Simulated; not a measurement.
# O3LaV, PBEsol +U: a self-consistent calculation at fixed positions

Program: an electronic-structure code (development build), plane waves with its own PAW datasets. The cell is strained, with displaced atoms. It was generated, and needn't be a real material.

## Input

Lengths are in Å, energies in eV and positions fractional. Keys for the starting density, mixing and convergence are left out.

```yaml
crystal:
  lattice:
    - [3.851753, -0.015012, -0.1471]
    - [-0.015012, 3.899503, -0.005539]
    - [-0.1471, -0.005539, 3.858866]
  atoms:
    - { symbol: O, position: [0.505791, 0.505889, 0.992445] }
    - { symbol: O, position: [0.016903, 0.510681, 0.50129] }
    - { symbol: O, position: [0.507021, 0.995045, 0.517129] }
    - { symbol: La, position: [0.992444, 0.988976, 0.991877] }
    - { symbol: V, position: [0.488915, 0.497468, 0.511478] }
kpoints:
  mp_grid: { grid: [5, 5, 5], shift: [0.5, 0.0, 0.0] }
magnetization:
  spin_polarized: false
scf:
  occupations: { method: fermi_dirac }
  lower_state_search: "off"
hamiltonian:
  pseudopotentials: { kind: paw }
  xc: pbesol
  hubbard:
    projectors: all-electron-ortho-atomic
    sites: [{ species: V, l: d, u: 3.79, j: 0.42 }]
basis:
  ecutwfc: 420
```

## Result

- Free energy: -10732.3276 eV per cell, -2146.4655 eV per atom (its zero depends on the PAW datasets)
- Energy extrapolated to zero smearing: -10732.2828 eV per cell
- Valence electrons: 42
- k-points at the start of the run: 63
- Spin: not polarised

Electrons near each atom are the smooth valence density's integral over a sphere (radii in Å: O 0.95, La 1.40, V 1.40). The spheres may overlap, only waves up to 11 Å⁻¹ are summed, and the values aren't ionic charges.

| Atom | Electrons |
|---|---|
| O 1 | 5.74 |
| O 2 | 5.75 |
| O 3 | 5.73 |
| La 4 | 8.19 |
| V 5 | 13.65 |

Eigenvalues of the Hubbard occupation matrices (for one spin):

- V 5 3d: 0.25 0.27 0.34 0.38 0.51

Long-wave Fourier components of the smooth valence density, as its integral over the cell times exp(-iG·r), in electrons:

| h k l | d, Å | Re | Im |
|---|---|---|---|
| 0 1 0 | 3.899 | -8.98 | 0.95 |
| 0 0 1 | 3.850 | -8.94 | 1.82 |
| 1 0 0 | 3.843 | -9.01 | -0.52 |
| 1 0 -1 | 2.830 | 7.23 | 2.18 |
| 1 -1 0 | 2.748 | 6.95 | 0.83 |
| 0 1 -1 | 2.744 | 6.94 | 0.27 |
| 0 1 1 | 2.735 | 6.85 | -0.06 |
| 1 1 0 | 2.727 | 6.86 | 1.54 |
| 1 0 1 | 2.622 | 6.42 | 0.10 |
| 1 -1 -1 | 2.294 | 6.46 | -1.18 |
| 1 1 -1 | 2.287 | 6.37 | -1.59 |
| 1 -1 1 | 2.184 | 5.80 | -0.45 |
| 1 1 1 | 2.168 | 5.67 | -0.88 |
| 0 2 0 | 1.950 | 15.4 | -0.08 |

This state isn't known to be the ground state.
